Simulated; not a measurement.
# DyIn3, PBE0: a self-consistent calculation at fixed positions

Program: an electronic-structure code (development build), plane waves with its own PAW datasets. The cell is a known structure type with other elements put in, at an estimated volume. It was generated, and needn't be a real material.

## Input

Lengths are in Å, energies in eV and positions fractional. Keys for the starting density, mixing and convergence are left out.

```yaml
crystal:
  lattice:
    - [4.664409, 0.0, 0.0]
    - [0.0, 4.664409, 0.0]
    - [0.0, 0.0, 4.664409]
  atoms:
    - { symbol: Dy, position: [0.0, 0.0, 0.0], spin: 5.0 }
    - { symbol: In, position: [0.0, 0.5, 0.5] }
    - { symbol: In, position: [0.5, 0.0, 0.5] }
    - { symbol: In, position: [0.5, 0.5, 0.0] }
kpoints:
  mp_grid: { grid: [2, 2, 2], shift: [0, 0, 0] }
magnetization:
  spin_polarized: true
scf:
  occupations: { method: fermi_dirac, width: 0.1449 }
hamiltonian:
  pseudopotentials: { kind: paw }
  xc: pbe0
basis:
  ecutwfc: 420
```

## Result

The hybrid ran on the mesh above. Its free energy and density were then corrected to a 4×4×4 mesh, by adding the change that a PBE run showed between the two meshes.

- Free energy: -27409.5370 eV per cell, -6852.3842 eV per atom (its zero depends on the PAW datasets)
- Valence electrons: 59
- Spin: collinear
- Total spin moment of the cell: about 4.9 μB

Electrons near each atom are the smooth valence density's integral over a sphere (radii in Å: Dy 1.40, In 1.40). The spheres may overlap, only waves up to 11 Å⁻¹ are summed, and the values aren't ionic charges. The spin moments are the program's own, from other spheres that don't overlap.

| Atom | Electrons | Spin moment, μB |
|---|---|---|
| Dy 1 | 17.69 | 5.14 |
| In 2 | 11.44 | -0.02 |
| In 3 | 11.42 | 0.06 |
| In 4 | 11.44 | -0.02 |

Long-wave Fourier components of the smooth valence density, as its integral over the cell times exp(-iG·r), in electrons:

| h k l | d, Å | Re | Im |
|---|---|---|---|
| 0 0 1 | 4.664 | 5.87 | 0.00 |
| 0 1 0 | 4.664 | 5.80 | 0.00 |
| 1 0 0 | 4.664 | 5.87 | 0.00 |
| 0 1 1 | 3.298 | 5.02 | 0.00 |
| 0 1 -1 | 3.298 | 5.02 | 0.00 |
| 1 0 1 | 3.298 | 5.01 | 0.00 |
| 1 0 -1 | 3.298 | 5.01 | 0.00 |
| 1 1 0 | 3.298 | 5.02 | 0.00 |
| 1 -1 0 | 3.298 | 5.02 | 0.00 |
| 1 1 1 | 2.693 | 31.8 | 0.00 |
| 1 1 -1 | 2.693 | 31.8 | 0.00 |
| 1 -1 1 | 2.693 | 31.8 | 0.00 |
| 1 -1 -1 | 2.693 | 31.8 | 0.00 |
| 0 0 2 | 2.332 | 27.5 | 0.00 |

A later search on this cell and these settings reached a lower state, so the state above isn't the ground state. A hybrid can settle in a wrong state on a partly filled d or f shell, so these values are doubtful.
